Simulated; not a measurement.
# YGa2O7, a composed functional: a self-consistent calculation at fixed positions

Program: an electronic-structure code (development build), plane waves with its own PAW datasets. The cell is a crystal's, with a point defect. It was generated, and needn't be a real material.

## Input

Lengths are in Å, energies in eV and positions fractional. Keys for the starting density, mixing and convergence are left out.

```yaml
crystal:
  lattice:
    - [3.341878, 4.302726, -0.156102]
    - [3.663223, -4.549082, -0.018537]
    - [1.095331, 0.036514, -4.55316]
  atoms:
    - { symbol: "Y", position: [0.291489, 0.692735, 0.010315] }
    - { symbol: Ga, position: [0.209861, 0.205181, 0.583964] }
    - { symbol: Ga, position: [0.779154, 0.783895, 0.398616] }
    - { symbol: O, position: [0.997363, 0.001157, 0.497362] }
    - { symbol: O, position: [0.383948, 0.386389, 0.273317] }
    - { symbol: O, position: [0.640089, 0.648815, 0.719134] }
    - { symbol: O, position: [0.379969, 0.069913, 0.795159] }
    - { symbol: O, position: [0.90774, 0.606724, 0.225003] }
    - { symbol: O, position: [0.599166, 0.911415, 0.223883] }
    - { symbol: O, position: [0.069588, 0.360496, 0.789543] }
kpoints:
  mp_grid: { grid: [4, 3, 4], shift: [0.0, 0.0, 0.0] }
magnetization:
  spin_polarized: false
scf:
  occupations: { method: tetrahedron }
  lower_state_search: "off"
hamiltonian:
  pseudopotentials: { kind: paw }
  xc: { exchange: { rpbe: 0.56, b88: 0.44 }, correlation: pbe }
total_charge: 1
basis:
  ecutwfc: 420
```

## Result

- Free energy: -15411.1758 eV per cell, -1541.1176 eV per atom (its zero depends on the PAW datasets)
- Valence electrons: 78
- k-points at the start of the run: 26
- Spin: not polarised

Electrons near each atom are the smooth valence density's integral over a sphere (radii in Å: Y 1.40, Ga 1.40, O 0.95). The spheres may overlap, only waves up to 11 Å⁻¹ are summed, and the values aren't ionic charges.

| Atom | Electrons |
|---|---|
| Y 1 | 9.07 |
| Ga 2 | 15.62 |
| Ga 3 | 16.09 |
| O 4 | 5.82 |
| O 5 | 5.57 |
| O 6 | 5.68 |
| O 7 | 5.55 |
| O 8 | 5.71 |
| O 9 | 5.58 |
| O 10 | 5.54 |

Long-wave Fourier components of the smooth valence density, as its integral over the cell times exp(-iG·r), in electrons:

| h k l | d, Å | Re | Im |
|---|---|---|---|
| 0 1 0 | 5.577 | 2.44 | 8.40 |
| 1 0 0 | 5.176 | 1.67 | -6.61 |
| 0 0 1 | 4.522 | -12.8 | -1.86 |
| 1 -1 0 | 4.416 | 23.8 | 4.75 |
| 0 1 1 | 3.900 | 5.52 | 7.87 |
| 1 0 1 | 3.848 | 4.99 | -5.41 |
| 1 1 0 | 3.377 | -24.9 | -3.19 |
| 0 1 -1 | 3.222 | -23.1 | 3.12 |
| 1 -1 1 | 3.214 | -27.5 | 2.83 |
| 1 1 1 | 3.122 | 28.1 | 0.95 |
| 1 -1 -1 | 3.107 | -27.0 | 3.14 |
| 1 0 -1 | 3.088 | -21.0 | -6.97 |
| 0 2 0 | 2.789 | -10.5 | -3.66 |
| 1 -2 0 | 2.778 | 4.58 | 2.26 |

This state isn't known to be the ground state.
